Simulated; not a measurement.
# Pb2U2, r2SCAN +U: a self-consistent calculation at fixed positions

Program: an electronic-structure code (development build), plane waves with its own PAW datasets. The cell matches entry 2310899 of the Crystallography Open Database, at 1.027 times its volume per atom.

## Input

Lengths are in Å, energies in eV and positions fractional. Keys for the starting density, mixing and convergence are left out.

```yaml
crystal:
  lattice:
    - [-2.31008708, 2.31008708, 5.3062887]
    - [2.31008708, -2.31008708, 5.3062887]
    - [2.31008708, 2.31008708, -5.3062887]
  atoms:
    - { symbol: Pb, position: [0.5, 0.5, 0.0] }
    - { symbol: Pb, position: [0.25, 0.75, 0.5] }
    - { symbol: U, position: [0.0, 0.0, 0.0] }
    - { symbol: U, position: [0.75, 0.25, 0.5] }
kpoints:
  mp_grid: { grid: [4, 4, 6], shift: [0.0, 0.0, 0.0] }
magnetization:
  spin_polarized: true
scf:
  occupations: { method: fermi_dirac }
hamiltonian:
  pseudopotentials: { kind: paw }
  xc: r2scan
  hubbard:
    projectors: all-electron-ortho-atomic
    sites: [{ species: U, l: f, u_eff: 6.83 }]
basis:
  ecutwfc: 500
```

## Result

- Free energy: -52038.1811 eV per cell, -13009.5453 eV per atom (its zero depends on the PAW datasets)
- Energy extrapolated to zero smearing: -52038.1508 eV per cell
- Valence electrons: 56
- k-points at the start of the run: 52 (the crystal's symmetry wasn't imposed)
- Spin: collinear
- Total spin moment of the cell: about 6.3 μB

Electrons near each atom are the smooth valence density's integral over a sphere (radii in Å: Pb 1.40, U 1.40). The spheres may overlap, only waves up to 11 Å⁻¹ are summed, and the values aren't ionic charges. The spin moments are the program's own, from other spheres that don't overlap.

| Atom | Electrons | Spin moment, μB |
|---|---|---|
| Pb 1 | 12.22 | -0.06 |
| Pb 2 | 12.22 | -0.06 |
| U 3 | 10.98 | 2.94 |
| U 4 | 10.98 | 2.94 |

Long-wave Fourier components of the smooth valence density, as the integral over the cell of the density times exp(-iG·r), in electrons:

| h k l | d, Å | Re | Im |
|---|---|---|---|
| 0 1 0 | 4.236 | -1.51 | 1.51 |
| 0 1 -1 | 4.236 | -1.51 | -1.51 |
| 1 0 0 | 4.236 | -1.51 | -1.51 |
| 1 0 -1 | 4.236 | -1.51 | 1.51 |
| 1 2 -2 | 2.809 | -2.06 | 2.06 |
| 1 2 -1 | 2.809 | -2.06 | -2.06 |
| 2 1 -2 | 2.809 | -2.06 | -2.06 |
| 2 1 -1 | 2.809 | -2.06 | 2.06 |
| 0 2 -1 | 2.782 | 23.6 | 0.00 |
| 1 1 0 | 2.782 | 23.6 | 0.00 |
| 1 1 -2 | 2.782 | 23.6 | 0.00 |
| 2 0 -1 | 2.782 | 23.6 | 0.00 |
| 2 2 -2 | 2.653 | 22.2 | 0.00 |
| 1 -1 1 | 2.310 | 17.3 | 0.00 |

This state isn't known to be the ground state. An open f shell has many self-consistent states, and a run often ends in a higher one.
